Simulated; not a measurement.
# Cs2Pt3S4, PBE: a self-consistent calculation at fixed positions

Program: an electronic-structure code (development build), plane waves with its own PAW datasets. The cell is a known structure type with other elements put in, then strained and with its atoms displaced. It was generated, and needn't be a real material.

## Input

Lengths are in Å, energies in eV and positions fractional. Keys for the starting density, mixing and convergence are left out.

```yaml
crystal:
  lattice:
    - [-3.274839, 5.569554, 0.001761]
    - [3.279128, 0.004689, 6.808845]
    - [3.2856, 5.575897, 0.000712]
  atoms:
    - { symbol: Cs, position: [0.341786, 0.694298, 0.636089] }
    - { symbol: Cs, position: [0.639018, 0.310092, 0.39337] }
    - { symbol: Pt, position: [0.956628, 0.002276, 0.025824] }
    - { symbol: S, position: [0.301567, 0.250594, 0.057968] }
    - { symbol: S, position: [0.961474, 0.229975, 0.706754] }
    - { symbol: S, position: [0.693409, 0.776749, 0.925577] }
    - { symbol: S, position: [0.058074, 0.767422, 0.299503] }
    - { symbol: Pt, position: [0.995871, 0.99341, 0.508899] }
    - { symbol: Pt, position: [0.484406, 0.983695, 0.035157] }
kpoints:
  mp_grid: { grid: [4, 3, 4], shift: [0.0, 0.0, 0.0] }
magnetization:
  spin_polarized: false
scf:
  occupations: { method: fermi_dirac }
  lower_state_search: "off"
hamiltonian:
  pseudopotentials: { kind: paw }
  xc: pbe
basis:
  ecutwfc: 420
```

## Result

- Free energy: -52524.4008 eV per cell, -5836.0445 eV per atom (its zero depends on the PAW datasets)
- Energy extrapolated to zero smearing: -52524.3937 eV per cell
- Valence electrons: 96
- k-points at the start of the run: 26
- Spin: not polarised

Electrons near each atom are the smooth valence density's integral over a sphere (radii in Å: Cs 1.40, Pt 1.40, S 1.32). The spheres may overlap, only waves up to 11 Å⁻¹ are summed, and the values aren't ionic charges.

| Atom | Electrons |
|---|---|
| Cs 1 | 6.69 |
| Cs 2 | 6.69 |
| Pt 3 | 16.84 |
| S 4 | 5.20 |
| S 5 | 5.36 |
| S 6 | 5.47 |
| S 7 | 5.39 |
| Pt 8 | 17.06 |
| Pt 9 | 17.04 |

Long-wave Fourier components of the smooth valence density, as the integral over the cell of the density times exp(-iG·r), in electrons:

| h k l | d, Å | Re | Im |
|---|---|---|---|
| 0 1 0 | 6.809 | 45.6 | 2.04 |
| 1 0 1 | 5.573 | -14.8 | 3.61 |
| 0 0 1 | 5.226 | 11.6 | -3.62 |
| 0 1 1 | 5.225 | 15.5 | -3.76 |
| 1 0 0 | 5.219 | 13.1 | 1.91 |
| 1 -1 0 | 5.217 | 14.6 | 4.59 |
| 1 1 1 | 4.314 | -19.2 | 1.40 |
| 1 -1 1 | 4.312 | -17.1 | 7.31 |
| 0 1 -1 | 3.541 | 15.3 | 4.49 |
| 0 2 1 | 3.541 | 16.9 | -3.08 |
| 1 1 0 | 3.539 | 16.1 | 2.23 |
| 1 -2 0 | 3.538 | 16.1 | 6.14 |
| 0 2 0 | 3.405 | 18.0 | 4.31 |
| 1 -1 -1 | 3.280 | 5.90 | 3.16 |

This state isn't known to be the ground state.
